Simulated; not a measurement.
# Cd2Pd4Gd4, r2SCAN: a self-consistent calculation at fixed positions

Program: an electronic-structure code (development build), plane waves with its own PAW datasets. The cell is a known structure type with other elements put in, at an estimated volume. It was generated, and needn't be a real material.

## Input

Lengths are in Å, energies in eV and positions fractional. Keys for the starting density, mixing and convergence are left out.

```yaml
crystal:
  lattice:
    - [7.60005, 0.0, 0.0]
    - [0.0, 7.60005, 0.0]
    - [0.0, 0.0, 3.633286]
  atoms:
    - { symbol: Cd, position: [0.0, 0.0, 0.0] }
    - { symbol: Cd, position: [0.5, 0.5, 0.0] }
    - { symbol: Pd, position: [0.3762, 0.8762, 0.0] }
    - { symbol: Pd, position: [0.1238, 0.3762, 0.0] }
    - { symbol: Pd, position: [0.6238, 0.1238, 0.0] }
    - { symbol: Pd, position: [0.8762, 0.6238, 0.0] }
    - { symbol: Gd, position: [0.1746, 0.6746, 0.5] }
    - { symbol: Gd, position: [0.3254, 0.1746, 0.5] }
    - { symbol: Gd, position: [0.8254, 0.3254, 0.5] }
    - { symbol: Gd, position: [0.6746, 0.8254, 0.5] }
kpoints:
  mp_grid: { grid: [3, 3, 5], shift: [0.5, 0.5, 0.0] }
magnetization:
  spin_polarized: false
scf:
  occupations: { method: fermi_dirac }
  lower_state_search: standard
hamiltonian:
  pseudopotentials: { kind: paw }
  xc: r2scan
basis:
  ecutwfc: 500
```

## Result

- Free energy: -81839.5706 eV per cell, -8183.9571 eV per atom (its zero depends on the PAW datasets)
- Energy extrapolated to zero smearing: -81839.2932 eV per cell
- Valence electrons: 184
- k-points at the start of the run: 9
- Spin: not polarised

Electrons near each atom are the smooth valence density's integral over a sphere (radii in Å: Cd 1.40, Pd 1.40, Gd 1.40). The spheres may overlap, only waves up to 11 Å⁻¹ are summed, and the values aren't ionic charges.

| Atom | Electrons |
|---|---|
| Cd 1 | 18.83 |
| Cd 2 | 18.83 |
| Pd 3 | 17.50 |
| Pd 4 | 17.50 |
| Pd 5 | 17.50 |
| Pd 6 | 17.50 |
| Gd 7 | 15.94 |
| Gd 8 | 15.94 |
| Gd 9 | 15.94 |
| Gd 10 | 15.94 |

Long-wave Fourier components of the smooth valence density, as its integral over the cell times exp(-iG·r), in electrons:

| h k l | d, Å | Re | Im |
|---|---|---|---|
| 1 1 0 | 5.374 | -9.14 | 0.00 |
| 1 -1 0 | 5.374 | -9.14 | 0.00 |
| 0 2 0 | 3.800 | 2.43 | 0.00 |
| 2 0 0 | 3.800 | 2.43 | 0.00 |
| 0 0 1 | 3.633 | 35.0 | 0.00 |
| 1 2 0 | 3.399 | 2.36 | 0.00 |
| 1 -2 0 | 3.399 | -2.36 | 0.00 |
| 2 1 0 | 3.399 | -2.36 | 0.00 |
| 2 -1 0 | 3.399 | 2.36 | 0.00 |
| 1 1 1 | 3.010 | 12.0 | 0.00 |
| 1 1 -1 | 3.010 | 12.0 | 0.00 |
| 1 -1 1 | 3.010 | 12.0 | 0.00 |
| 1 -1 -1 | 3.010 | 12.0 | 0.00 |
| 2 2 0 | 2.687 | 37.9 | 0.00 |

This state isn't known to be the ground state.
